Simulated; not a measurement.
# Ag3Ca3As3, r2SCAN: a self-consistent calculation at fixed positions

Program: an electronic-structure code (development build), plane waves with its own PAW datasets. The cell is strained, with displaced atoms. It was generated, and needn't be a real material.

## Input

Lengths are in Å, energies in eV and positions fractional. Keys for the starting density, mixing and convergence are left out.

```yaml
crystal:
  lattice:
    - [7.122688, -0.013081, 0.006488]
    - [-3.572673, 6.259971, -0.000408]
    - [0.003845, 0.001941, 4.255904]
  atoms:
    - { symbol: Ag, position: [0.303336, 0.011271, 0.033342] }
    - { symbol: Ag, position: [0.736995, 0.739253, 0.069217] }
    - { symbol: Ag, position: [0.036669, 0.280056, 0.974462] }
    - { symbol: Ca, position: [0.625059, 0.987612, 0.563547] }
    - { symbol: Ca, position: [0.457315, 0.466507, 0.487497] }
    - { symbol: Ca, position: [0.06033, 0.589936, 0.515504] }
    - { symbol: As, position: [0.358514, 0.677359, 0.983777] }
    - { symbol: As, position: [0.64659, 0.323226, 0.994244] }
    - { symbol: As, position: [0.95977, 0.976015, 0.466267] }
kpoints:
  mp_grid: { grid: [3, 3, 4], shift: [0.5, 0.5, 0.5] }
magnetization:
  spin_polarized: false
scf:
  occupations: { method: fermi_dirac }
  lower_state_search: "off"
hamiltonian:
  pseudopotentials: { kind: paw }
  xc: r2scan
basis:
  ecutwfc: 500
```

## Result

- Free energy: -42876.0139 eV per cell, -4764.0015 eV per atom (its zero depends on the PAW datasets)
- Energy extrapolated to zero smearing: -42876.0135 eV per cell
- Valence electrons: 132
- k-points at the start of the run: 18
- Spin: not polarised

Electrons near each atom are the smooth valence density's integral over a sphere (radii in Å: Ag 1.40, Ca 1.40, As 1.40). The spheres may overlap, only waves up to 11 Å⁻¹ are summed, and the values aren't ionic charges.

| Atom | Electrons |
|---|---|
| Ag 1 | 18.17 |
| Ag 2 | 18.33 |
| Ag 3 | 18.07 |
| Ca 4 | 8.68 |
| Ca 5 | 8.55 |
| Ca 6 | 8.47 |
| As 7 | 14.44 |
| As 8 | 14.26 |
| As 9 | 14.27 |

Long-wave Fourier components of the smooth valence density, as the integral over the cell of the density times exp(-iG·r), in electrons:

| h k l | d, Å | Re | Im |
|---|---|---|---|
| 0 1 0 | 6.253 | 7.23 | 4.45 |
| 1 -1 0 | 6.199 | 9.79 | 7.64 |
| 1 0 0 | 6.180 | -0.26 | 1.32 |
| 0 0 1 | 4.256 | 35.6 | -5.14 |
| 1 -2 0 | 3.604 | 11.0 | -20.4 |
| 1 1 0 | 3.592 | 4.27 | -11.7 |
| 2 -1 0 | 3.561 | 10.4 | 31.6 |
| 0 1 1 | 3.520 | 2.10 | -9.54 |
| 0 1 -1 | 3.517 | -11.8 | -2.59 |
| 1 -1 1 | 3.510 | -14.3 | -14.6 |
| 1 0 1 | 3.508 | -8.80 | -6.39 |
| 1 -1 -1 | 3.507 | 0.02 | 6.90 |
| 1 0 -1 | 3.502 | -15.1 | -5.79 |
| 0 2 0 | 3.127 | -1.32 | 2.38 |

This state isn't known to be the ground state.
